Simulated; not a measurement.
# Cs2O2Ir, a composed functional: a self-consistent calculation at fixed positions

Program: an electronic-structure code (development build), plane waves with its own PAW datasets. The cell is a known structure type with other elements put in, at an estimated volume. It was generated, and needn't be a real material.

## Input

Lengths are in Å, energies in eV and positions fractional. Keys for the starting density, mixing and convergence are left out.

```yaml
crystal:
  lattice:
    - [0.0, 4.349322, 0.0]
    - [4.349322, 0.0, 0.0]
    - [2.174661, 2.174661, -6.862241]
  atoms:
    - { symbol: Cs, position: [0.3451, 0.3451, 0.3098] }
    - { symbol: Cs, position: [0.6549, 0.6549, 0.6902] }
    - { symbol: O, position: [0.1273, 0.1273, 0.7454] }
    - { symbol: O, position: [0.8727, 0.8727, 0.2546] }
    - { symbol: Ir, position: [0.0, 0.0, 0.0], spin: 1.0 }
kpoints:
  mp_grid: { grid: [4, 4, 3], shift: [0, 0, 0] }
magnetization:
  spin_polarized: true
scf:
  occupations: { method: fermi_dirac }
hamiltonian:
  pseudopotentials: { kind: paw }
  xc:
    exchange: pbe
    correlation: pbe
    exx: [{ coeff: 0.333, omega: 0.666 }, { coeff: 0.073 }]
basis:
  ecutwfc: 420
```

## Result

- Free energy: -24423.6609 eV per cell, -4884.7322 eV per atom (its zero depends on the PAW datasets)
- Energy extrapolated to zero smearing: -24423.6606 eV per cell
- Valence electrons: 47
- k-points at the start of the run: 17
- Spin: collinear
- Total spin moment of the cell: about 1.0 μB

Electrons near each atom are the smooth valence density's integral over a sphere (radii in Å: Cs 1.40, O 0.95, Ir 1.40). The spheres may overlap, only waves up to 11 Å⁻¹ are summed, and the values aren't ionic charges. The spin moments are the program's own, from other spheres that don't overlap.

| Atom | Electrons | Spin moment, μB |
|---|---|---|
| Cs 1 | 6.71 | 0.00 |
| Cs 2 | 6.71 | 0.00 |
| O 3 | 5.77 | 0.14 |
| O 4 | 5.77 | 0.14 |
| Ir 5 | 16.82 | 0.38 |

Long-wave Fourier components of the smooth valence density, as its integral over the cell times exp(-iG·r), in electrons:

| h k l | d, Å | Re | Im |
|---|---|---|---|
| 0 0 1 | 6.862 | 9.81 | 0.00 |
| 0 1 0 | 4.146 | 14.4 | 0.00 |
| 0 1 1 | 4.146 | 14.4 | 0.00 |
| 1 0 0 | 4.146 | 14.4 | 0.00 |
| 1 0 1 | 4.146 | 14.4 | 0.00 |
| 0 0 2 | 3.431 | -3.94 | 0.00 |
| 0 1 2 | 3.152 | 9.90 | 0.00 |
| 0 1 -1 | 3.152 | 9.90 | 0.00 |
| 1 0 2 | 3.152 | 9.90 | 0.00 |
| 1 0 -1 | 3.152 | 9.90 | 0.00 |
| 1 1 1 | 3.075 | 25.5 | 0.00 |
| 1 -1 0 | 3.075 | 25.3 | 0.00 |
| 1 1 0 | 2.807 | 6.83 | 0.00 |
| 1 1 2 | 2.807 | 6.83 | 0.00 |

This state isn't known to be the ground state.
